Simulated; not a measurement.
# PCa3I3, a composed functional: a self-consistent calculation at fixed positions

Program: an electronic-structure code (development build), plane waves with its own PAW datasets. The cell is a known structure type with other elements put in, then strained and with its atoms displaced. It was generated, and needn't be a real material.

## Input

Lengths are in Å, energies in eV and positions fractional. Keys for the starting density, mixing and convergence are left out.

```yaml
crystal:
  lattice:
    - [6.156015, 0.029842, -0.014984]
    - [0.029842, 6.162481, -0.03299]
    - [-0.014984, -0.03299, 6.155053]
  atoms:
    - { symbol: P, position: [0.000337, 0.003003, 0.982779] }
    - { symbol: Ca, position: [0.494209, 0.006997, 0.023872] }
    - { symbol: Ca, position: [0.003568, 0.496813, 0.00697] }
    - { symbol: Ca, position: [0.996653, 0.971826, 0.516009] }
    - { symbol: I, position: [0.989216, 0.53637, 0.509052] }
    - { symbol: I, position: [0.516662, 0.992881, 0.519527] }
    - { symbol: I, position: [0.476893, 0.509847, 2.0e-06] }
kpoints:
  mp_grid: { grid: [3, 3, 3], shift: [0.5, 0.0, 0.0] }
magnetization:
  spin_polarized: false
scf:
  occupations: { method: fermi_dirac, width: 0.0246 }
  lower_state_search: "off"
hamiltonian:
  pseudopotentials: { kind: paw }
  xc: { exchange: { rpw86: 0.33, b88: 0.67 }, correlation: pbe }
basis:
  ecutwfc: 420
```

## Result

- Free energy: -28885.3006 eV per cell, -4126.4715 eV per atom (its zero depends on the PAW datasets)
- Energy extrapolated to zero smearing: -28885.3006 eV per cell
- Valence electrons: 86
- k-points at the start of the run: 14
- Spin: not polarised

Electrons near each atom are the smooth valence density's integral over a sphere (radii in Å: P 1.39, Ca 1.40, I 1.40). The spheres may overlap, only waves up to 11 Å⁻¹ are summed, and the values aren't ionic charges.

| Atom | Electrons |
|---|---|
| P 1 | 4.36 |
| Ca 2 | 8.40 |
| Ca 3 | 8.42 |
| Ca 4 | 8.51 |
| I 5 | 15.23 |
| I 6 | 15.20 |
| I 7 | 15.20 |

Long-wave Fourier components of the smooth valence density, as the integral over the cell of the density times exp(-iG·r), in electrons:

| h k l | d, Å | Re | Im |
|---|---|---|---|
| 0 1 0 | 6.162 | -2.04 | 5.81 |
| 1 0 0 | 6.156 | -2.10 | 0.08 |
| 0 0 1 | 6.155 | -2.29 | 2.36 |
| 0 1 -1 | 4.378 | -16.6 | -5.74 |
| 1 1 0 | 4.376 | -16.7 | 5.44 |
| 1 0 -1 | 4.363 | -16.4 | -5.73 |
| 1 0 1 | 4.342 | -16.9 | -3.72 |
| 1 -1 0 | 4.334 | -16.3 | -0.51 |
| 0 1 1 | 4.332 | -17.3 | -3.34 |
| 1 1 -1 | 3.585 | 18.6 | -2.96 |
| 1 -1 1 | 3.551 | 17.4 | 4.99 |
| 1 1 1 | 3.548 | 17.8 | -2.79 |
| 1 -1 -1 | 3.537 | 17.3 | 4.76 |
| 0 2 0 | 3.081 | 48.6 | -3.30 |

This state isn't known to be the ground state.
